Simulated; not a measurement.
# Cl6V2, PBE: a self-consistent calculation at fixed positions

Program: an electronic-structure code (development build), plane waves with its own PAW datasets. The cell is a known structure type with other elements put in, at an estimated volume. It was generated, and needn't be a real material.

## Input

Lengths are in Å, energies in eV and positions fractional. Keys for the starting density, mixing and convergence are left out.

```yaml
crystal:
  lattice:
    - [6.13768881, 0.0, 0.0]
    - [-3.0688439, 5.3153987, 0.0]
    - [0.0, 0.0, 5.66471107]
  atoms:
    - { symbol: Cl, position: [0.31, 0.0, 0.25] }
    - { symbol: Cl, position: [0.31, 0.31, 0.75] }
    - { symbol: Cl, position: [0.0, 0.31, 0.25] }
    - { symbol: Cl, position: [0.69, 0.0, 0.75] }
    - { symbol: Cl, position: [0.69, 0.69, 0.25] }
    - { symbol: Cl, position: [0.0, 0.69, 0.75] }
    - { symbol: V, position: [0.0, 0.0, 0.0], spin: 2.0 }
    - { symbol: V, position: [0.0, 0.0, 0.5], spin: 2.0 }
kpoints:
  mp_grid: { grid: [4, 4, 3], shift: [0.0, 0.0, 0.0] }
magnetization:
  spin_polarized: true
scf:
  occupations: { method: fermi_dirac, width: 0.1375 }
hamiltonian:
  pseudopotentials: { kind: paw }
  xc: pbe
basis:
  ecutwfc: 420
```

## Result

- Free energy: -12311.8361 eV per cell, -1538.9795 eV per atom (its zero depends on the PAW datasets)
- Energy extrapolated to zero smearing: -12311.6718 eV per cell
- Valence electrons: 68
- k-points at the start of the run: 8
- Spin: collinear
- Total spin moment of the cell: about 3.4 μB

Electrons near each atom are the smooth valence density's integral over a sphere (radii in Å: Cl 1.28, V 1.40). The spheres may overlap, only waves up to 11 Å⁻¹ are summed, and the values aren't ionic charges. The spin moments are the program's own, from other spheres that don't overlap.

| Atom | Electrons | Spin moment, μB |
|---|---|---|
| Cl 1 | 6.24 | -0.01 |
| Cl 2 | 6.24 | -0.01 |
| Cl 3 | 6.24 | -0.01 |
| Cl 4 | 6.24 | -0.01 |
| Cl 5 | 6.24 | -0.01 |
| Cl 6 | 6.24 | -0.01 |
| V 7 | 12.31 | 1.47 |
| V 8 | 12.31 | 1.47 |

Long-wave Fourier components of the smooth valence density, as the integral over the cell of the density times exp(-iG·r), in electrons:

| h k l | d, Å | Re | Im |
|---|---|---|---|
| 1 0 0 | 5.315 | 24.7 | 0.00 |
| 1 -1 0 | 5.315 | 24.7 | 0.00 |
| 0 1 0 | 5.315 | 24.7 | 0.00 |
| 2 -1 0 | 3.069 | 6.36 | 0.00 |
| 1 1 0 | 3.069 | 6.36 | 0.00 |
| 1 -2 0 | 3.069 | 6.36 | 0.00 |
| 0 0 2 | 2.832 | -3.50 | 0.00 |
| 2 -1 1 | 2.698 | 14.9 | 0.00 |
| 2 -1 -1 | 2.698 | -14.9 | 0.00 |
| 1 1 1 | 2.698 | -14.9 | 0.00 |
| 1 1 -1 | 2.698 | 14.9 | 0.00 |
| 1 -2 1 | 2.698 | -14.9 | 0.00 |
| 1 -2 -1 | 2.698 | 14.9 | 0.00 |
| 2 0 0 | 2.658 | 12.2 | 0.00 |

This state isn't known to be the ground state.
